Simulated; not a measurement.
# Zn4Ba2, PBE: a self-consistent calculation at fixed positions

Program: an electronic-structure code (development build), plane waves with its own PAW datasets. The cell is a known structure type with other elements put in, then strained and with its atoms displaced. It was generated, and needn't be a real material.

## Input

Lengths are in Å, energies in eV and positions fractional. Keys for the starting density, mixing and convergence are left out.

```yaml
crystal:
  lattice:
    - [4.378529, 0.100795, 0.007809]
    - [-2.101973, 3.797228, 0.003509]
    - [0.015814, 0.017335, 9.25509]
  atoms:
    - { symbol: Zn, position: [0.41362, 0.736558, 0.730743] }
    - { symbol: Zn, position: [0.689338, 0.32832, 0.270643] }
    - { symbol: Zn, position: [0.396745, 0.692477, 0.239813] }
    - { symbol: Zn, position: [0.609068, 0.325673, 0.757528] }
    - { symbol: Ba, position: [0.977168, 0.990878, 0.995602] }
    - { symbol: Ba, position: [0.966747, 0.937247, 0.512687] }
kpoints:
  mp_grid: { grid: [5, 5, 2], shift: [0.0, 0.0, 0.0] }
magnetization:
  spin_polarized: false
scf:
  occupations: { method: gaussian, width: 0.0513 }
  lower_state_search: "off"
hamiltonian:
  pseudopotentials: { kind: paw }
  xc: pbe
basis:
  ecutwfc: 420
```

## Result

- Free energy: -25175.4742 eV per cell, -4195.9124 eV per atom (its zero depends on the PAW datasets)
- Energy extrapolated to zero smearing: -25175.4712 eV per cell
- Valence electrons: 68
- k-points at the start of the run: 26
- Spin: not polarised

Electrons near each atom are the smooth valence density's integral over a sphere (radii in Å: Zn 1.40, Ba 1.40). The spheres may overlap, only waves up to 11 Å⁻¹ are summed, and the values aren't ionic charges.

| Atom | Electrons |
|---|---|
| Zn 1 | 11.42 |
| Zn 2 | 11.26 |
| Zn 3 | 11.26 |
| Zn 4 | 11.38 |
| Ba 5 | 7.38 |
| Ba 6 | 7.42 |

Long-wave Fourier components of the smooth valence density, as its integral over the cell times exp(-iG·r), in electrons:

| h k l | d, Å | Re | Im |
|---|---|---|---|
| 0 0 1 | 9.255 | -1.59 | 0.96 |
| 0 0 2 | 4.628 | -28.1 | -0.80 |
| 1 0 0 | 3.880 | -16.9 | 6.00 |
| 0 1 0 | 3.845 | -3.39 | 3.75 |
| 1 -1 0 | 3.730 | -5.26 | 0.56 |
| 1 0 1 | 3.584 | 2.39 | -4.69 |
| 1 0 -1 | 3.572 | -1.09 | 2.89 |
| 0 1 1 | 3.555 | 0.05 | 1.68 |
| 0 1 -1 | 3.546 | 1.10 | -4.35 |
| 1 -1 1 | 3.461 | 3.70 | 4.13 |
| 1 -1 -1 | 3.458 | -1.59 | -1.71 |
| 0 0 3 | 3.085 | 3.53 | 1.01 |
| 1 0 2 | 2.980 | 25.5 | -1.62 |
| 1 0 -2 | 2.966 | 33.6 | -3.30 |

This state isn't known to be the ground state.
